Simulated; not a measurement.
# CrMn2Ca, PBEsol: a self-consistent calculation at fixed positions

Program: an electronic-structure code (development build), plane waves with its own PAW datasets. The cell is a known structure type with other elements put in, at an estimated volume. It was generated, and needn't be a real material.

## Input

Lengths are in Å, energies in eV and positions fractional. Keys for the starting density, mixing and convergence are left out.

```yaml
crystal:
  lattice:
    - [1.743857, 3.020445, 0.0]
    - [-1.743857, 3.020445, 0.0]
    - [0.0, 0.0, 6.075242]
  atoms:
    - { symbol: Cr, position: [0.0, 0.0, 0.0] }
    - { symbol: Mn, position: [0.3333, 0.3334, 0.2247] }
    - { symbol: Mn, position: [0.6667, 0.6666, 0.7753] }
    - { symbol: Ca, position: [0.0, 0.0, 0.5] }
kpoints:
  mp_grid: { grid: [6, 6, 3], shift: [0.0, 0.0, 0.0] }
magnetization:
  spin_polarized: false
scf:
  occupations: { method: fermi_dirac }
  lower_state_search: "off"
hamiltonian:
  pseudopotentials: { kind: paw }
  xc: pbesol
basis:
  ecutwfc: 420
```

## Result

- Free energy: -12874.5254 eV per cell, -3218.6314 eV per atom (its zero depends on the PAW datasets)
- Energy extrapolated to zero smearing: -12874.3882 eV per cell
- Valence electrons: 54
- k-points at the start of the run: 34
- Spin: not polarised

Electrons near each atom are the smooth valence density's integral over a sphere (radii in Å: Cr 1.40, Mn 1.40, Ca 1.40). The spheres may overlap, only waves up to 11 Å⁻¹ are summed, and the values aren't ionic charges.

| Atom | Electrons |
|---|---|
| Cr 1 | 13.59 |
| Mn 2 | 14.57 |
| Mn 3 | 14.57 |
| Ca 4 | 9.04 |

Long-wave Fourier components of the smooth valence density, as its integral over the cell times exp(-iG·r), in electrons:

| h k l | d, Å | Re | Im |
|---|---|---|---|
| 0 0 1 | 6.075 | 8.42 | 0.00 |
| 0 0 2 | 3.038 | -4.84 | 0.00 |
| 0 1 0 | 3.020 | 4.65 | 0.00 |
| 1 0 0 | 3.020 | 4.66 | 0.00 |
| 1 1 0 | 3.020 | 4.66 | 0.00 |
| 0 1 1 | 2.705 | -14.6 | 0.00 |
| 0 1 -1 | 2.705 | 18.5 | 0.00 |
| 1 0 1 | 2.705 | -14.6 | 0.00 |
| 1 0 -1 | 2.705 | 18.5 | 0.00 |
| 1 1 1 | 2.705 | 18.5 | 0.00 |
| 1 1 -1 | 2.705 | -14.6 | 0.00 |
| 0 1 2 | 2.142 | 14.2 | 0.00 |
| 0 1 -2 | 2.142 | 22.9 | 0.00 |
| 1 0 2 | 2.142 | 14.2 | 0.00 |

This state isn't known to be the ground state.
